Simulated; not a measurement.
# Br6Cs2Hf, PBE: a self-consistent calculation at fixed positions

Program: an electronic-structure code (development build), plane waves with its own PAW datasets. The cell is a crystal's, with a point defect. It was generated, and needn't be a real material.

## Input

Lengths are in Å, energies in eV and positions fractional. Keys for the starting density, mixing and convergence are left out.

```yaml
crystal:
  lattice:
    - [0.162864, 5.546568, 5.432155]
    - [5.520525, 0.089426, 5.505593]
    - [5.481345, 5.580826, 0.128607]
  atoms:
    - { symbol: Br, position: [0.009388, 0.987982, 0.993878] }
    - { symbol: Cs, position: [0.2166, 0.260808, 0.265063] }
    - { symbol: Cs, position: [0.71678, 0.763039, 0.781575] }
    - { symbol: Br, position: [0.806797, 0.228668, 0.246678] }
    - { symbol: Br, position: [0.259528, 0.744136, 0.274796] }
    - { symbol: Br, position: [0.243388, 0.767731, 0.726226] }
    - { symbol: Hf, position: [0.806597, 0.207631, 0.778764] }
    - { symbol: Br, position: [0.206667, 0.225689, 0.783465] }
    - { symbol: Br, position: [0.7207, 0.769647, 0.255757] }
kpoints:
  mp_grid: { grid: [3, 3, 3], shift: [0.0, 0.5, 0.5] }
magnetization:
  spin_polarized: false
scf:
  occupations: { method: gaussian, width: 0.0942 }
  lower_state_search: "off"
hamiltonian:
  pseudopotentials: { kind: paw }
  xc: pbe
total_charge: 2
basis:
  ecutwfc: 420
```

## Result

- Free energy: -43772.2117 eV per cell, -4863.5791 eV per atom (its zero depends on the PAW datasets)
- Energy extrapolated to zero smearing: -43772.1929 eV per cell
- Valence electrons: 84
- k-points at the start of the run: 14
- Spin: not polarised

Electrons near each atom are the smooth valence density's integral over a sphere (radii in Å: Br 1.40, Cs 1.40, Hf 1.40). The spheres may overlap, only waves up to 11 Å⁻¹ are summed, and the values aren't ionic charges.

| Atom | Electrons |
|---|---|
| Br 1 | 6.26 |
| Cs 2 | 6.64 |
| Cs 3 | 6.64 |
| Br 4 | 5.90 |
| Br 5 | 5.91 |
| Br 6 | 5.88 |
| Hf 7 | 23.66 |
| Br 8 | 5.97 |
| Br 9 | 5.85 |

Long-wave Fourier components of the smooth valence density, as its integral over the cell times exp(-iG·r), in electrons:

| h k l | d, Å | Re | Im |
|---|---|---|---|
| 1 1 1 | 6.437 | 9.36 | 16.8 |
| 0 1 0 | 6.299 | 14.5 | -15.7 |
| 0 0 1 | 6.235 | 9.61 | 16.4 |
| 1 0 0 | 6.184 | 15.9 | 15.1 |
| 1 0 1 | 5.518 | -10.5 | 12.3 |
| 0 1 1 | 5.416 | 20.3 | 2.43 |
| 1 1 0 | 5.402 | 20.8 | -7.71 |
| 1 1 2 | 3.909 | -8.94 | 8.96 |
| 1 2 1 | 3.897 | 20.7 | -1.55 |
| 2 1 1 | 3.878 | -7.42 | 10.1 |
| 0 1 -1 | 3.842 | -8.87 | -10.3 |
| 1 -1 0 | 3.823 | -7.52 | 17.0 |
| 1 0 -1 | 3.755 | 20.1 | -1.24 |
| 2 1 2 | 3.357 | -10.3 | -8.63 |

This state isn't known to be the ground state.
